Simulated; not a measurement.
# Nd2In2Se4O2, LDA: a self-consistent calculation at fixed positions

Program: an electronic-structure code (development build), plane waves with its own PAW datasets. The cell is a known structure type with other elements put in, at an estimated volume. It was generated, and needn't be a real material.

## Input

Lengths are in Å, energies in eV and positions fractional. Keys for the starting density, mixing and convergence are left out.

```yaml
crystal:
  lattice:
    - [4.201541, 0.0, 0.0]
    - [0.0, 4.213533, 0.0]
    - [0.0, 0.0, 13.104976]
  atoms:
    - { symbol: Nd, position: [0.25, 0.25, 0.09813] }
    - { symbol: Nd, position: [0.75, 0.75, 0.90187] }
    - { symbol: In, position: [0.25, 0.25, 0.60748] }
    - { symbol: In, position: [0.75, 0.75, 0.39252] }
    - { symbol: Se, position: [0.25, 0.25, 0.4112] }
    - { symbol: Se, position: [0.75, 0.75, 0.5888] }
    - { symbol: Se, position: [0.25, 0.25, 0.7907] }
    - { symbol: Se, position: [0.75, 0.75, 0.2093] }
    - { symbol: O, position: [0.75, 0.25, 0.0] }
    - { symbol: O, position: [0.25, 0.75, 0.0] }
kpoints:
  mp_grid: { grid: [4, 4, 2], shift: [0.0, 0.5, 0.5] }
magnetization:
  spin_polarized: false
scf:
  occupations: { method: gaussian, width: 0.0723 }
  lower_state_search: "off"
hamiltonian:
  pseudopotentials: { kind: paw }
  xc: lda
basis:
  ecutwfc: 420
```

## Result

- Free energy: -47853.2424 eV per cell, -4785.3242 eV per atom (its zero depends on the PAW datasets)
- Energy extrapolated to zero smearing: -47853.1191 eV per cell
- Valence electrons: 130
- k-points at the start of the run: 6
- Spin: not polarised

Electrons near each atom are the smooth valence density's integral over a sphere (radii in Å: Nd 1.40, In 1.40, Se 1.40, O 0.95). The spheres may overlap, only waves up to 11 Å⁻¹ are summed, and the values aren't ionic charges.

| Atom | Electrons |
|---|---|
| Nd 1 | 11.39 |
| Nd 2 | 11.39 |
| In 3 | 11.48 |
| In 4 | 11.48 |
| Se 5 | 15.01 |
| Se 6 | 15.01 |
| Se 7 | 15.05 |
| Se 8 | 15.05 |
| O 9 | 5.55 |
| O 10 | 5.55 |

Long-wave Fourier components of the smooth valence density, as its integral over the cell times exp(-iG·r), in electrons:

| h k l | d, Å | Re | Im |
|---|---|---|---|
| 0 0 1 | 13.105 | -4.56 | 0.00 |
| 0 0 2 | 6.553 | 11.3 | 0.00 |
| 0 0 3 | 4.368 | -1.54 | 0.00 |
| 0 1 1 | 4.011 | 12.7 | 0.00 |
| 0 1 -1 | 4.011 | -12.7 | 0.00 |
| 1 0 1 | 4.001 | 12.7 | 0.00 |
| 1 0 -1 | 4.001 | -12.7 | 0.00 |
| 0 1 2 | 3.544 | 1.89 | 0.00 |
| 0 1 -2 | 3.544 | -1.89 | 0.00 |
| 1 0 2 | 3.537 | 1.90 | 0.00 |
| 1 0 -2 | 3.537 | -1.90 | 0.00 |
| 0 0 4 | 3.276 | -18.3 | 0.00 |
| 0 1 3 | 3.033 | -36.9 | 0.00 |
| 0 1 -3 | 3.033 | 36.9 | 0.00 |

This state isn't known to be the ground state.
